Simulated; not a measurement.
# Ca7N2Ag3, LDA with spin-orbit coupling: a self-consistent calculation at fixed positions

Program: an electronic-structure code (development build), plane waves with its own PAW datasets. The cell is a known structure type with other elements put in, at an estimated volume. It was generated, and needn't be a real material.

## Input

Lengths are in Å, energies in eV and positions fractional. Keys for the starting density, mixing and convergence are left out.

```yaml
crystal:
  lattice:
    - [4.748503, 0.0, 0.0]
    - [2.374251, -11.997383, 0.0]
    - [0.0, 0.0, -4.729121]
  atoms:
    - { symbol: Ca, position: [0.0, 0.0, 0.0] }
    - { symbol: "N", position: [0.1027, 0.7946, 0.0] }
    - { symbol: "N", position: [0.8973, 0.2054, 0.0] }
    - { symbol: Ca, position: [0.40004, 0.19992, 0.0] }
    - { symbol: Ca, position: [0.59996, 0.80008, 0.0] }
    - { symbol: Ca, position: [0.1982, 0.6036, 0.0] }
    - { symbol: Ca, position: [0.8018, 0.3964, 0.0] }
    - { symbol: Ag, position: [0.29317, 0.41366, 0.5] }
    - { symbol: Ag, position: [0.70683, 0.58634, 0.5] }
    - { symbol: Ag, position: [0.5, 0.0, 0.5] }
    - { symbol: Ca, position: [0.0998, 0.8004, 0.5] }
    - { symbol: Ca, position: [0.9002, 0.1996, 0.5] }
kpoints:
  mp_grid: { grid: [4, 2, 4], shift: [0.5, 0.5, 0.5] }
magnetization:
  noncollinear: true
  spin_orbit: true
scf:
  occupations: { method: fermi_dirac }
hamiltonian:
  pseudopotentials: { kind: paw_fr }
  xc: lda
basis:
  ecutwfc: 420
```

## Result

- Free energy: -35544.6252 eV per cell, -2962.0521 eV per atom (its zero depends on the PAW datasets)
- Energy extrapolated to zero smearing: -35544.5220 eV per cell
- Valence electrons: 137
- k-points at the start of the run: 8
- Spin: spinor wavefunctions, with every site's spin moment under 0.01 μB

Electrons near each atom are the smooth valence density's integral over a sphere (radii in Å: Ca 1.40, N 1.02, Ag 1.40). The spheres may overlap, only waves up to 11 Å⁻¹ are summed, and the values aren't ionic charges.

| Atom | Electrons |
|---|---|
| Ca 1 | 8.55 |
| N 2 | 4.79 |
| N 3 | 4.79 |
| Ca 4 | 8.60 |
| Ca 5 | 8.60 |
| Ca 6 | 8.55 |
| Ca 7 | 8.55 |
| Ag 8 | 18.00 |
| Ag 9 | 18.00 |
| Ag 10 | 18.04 |
| Ca 11 | 8.61 |
| Ca 12 | 8.61 |

Long-wave Fourier components of the smooth valence density, as its integral over the cell times exp(-iG·r), in electrons:

| h k l | d, Å | Re | Im |
|---|---|---|---|
| 0 1 0 | 11.997 | -4.23 | 0.00 |
| 0 2 0 | 5.999 | 10.8 | 0.00 |
| 0 0 1 | 4.729 | -16.3 | 0.00 |
| 1 0 0 | 4.658 | -4.95 | 0.00 |
| 1 1 0 | 4.658 | -4.95 | 0.00 |
| 0 1 1 | 4.400 | 9.26 | 0.00 |
| 0 1 -1 | 4.400 | 9.26 | 0.00 |
| 1 -1 0 | 4.083 | -0.72 | 0.00 |
| 1 2 0 | 4.083 | -0.72 | 0.00 |
| 0 3 0 | 3.999 | -0.04 | 0.00 |
| 0 2 1 | 3.714 | -24.9 | 0.00 |
| 0 2 -1 | 3.714 | -24.9 | 0.00 |
| 1 -2 0 | 3.375 | -29.8 | 0.00 |
| 1 3 0 | 3.375 | -29.8 | 0.00 |

This state isn't known to be the ground state.
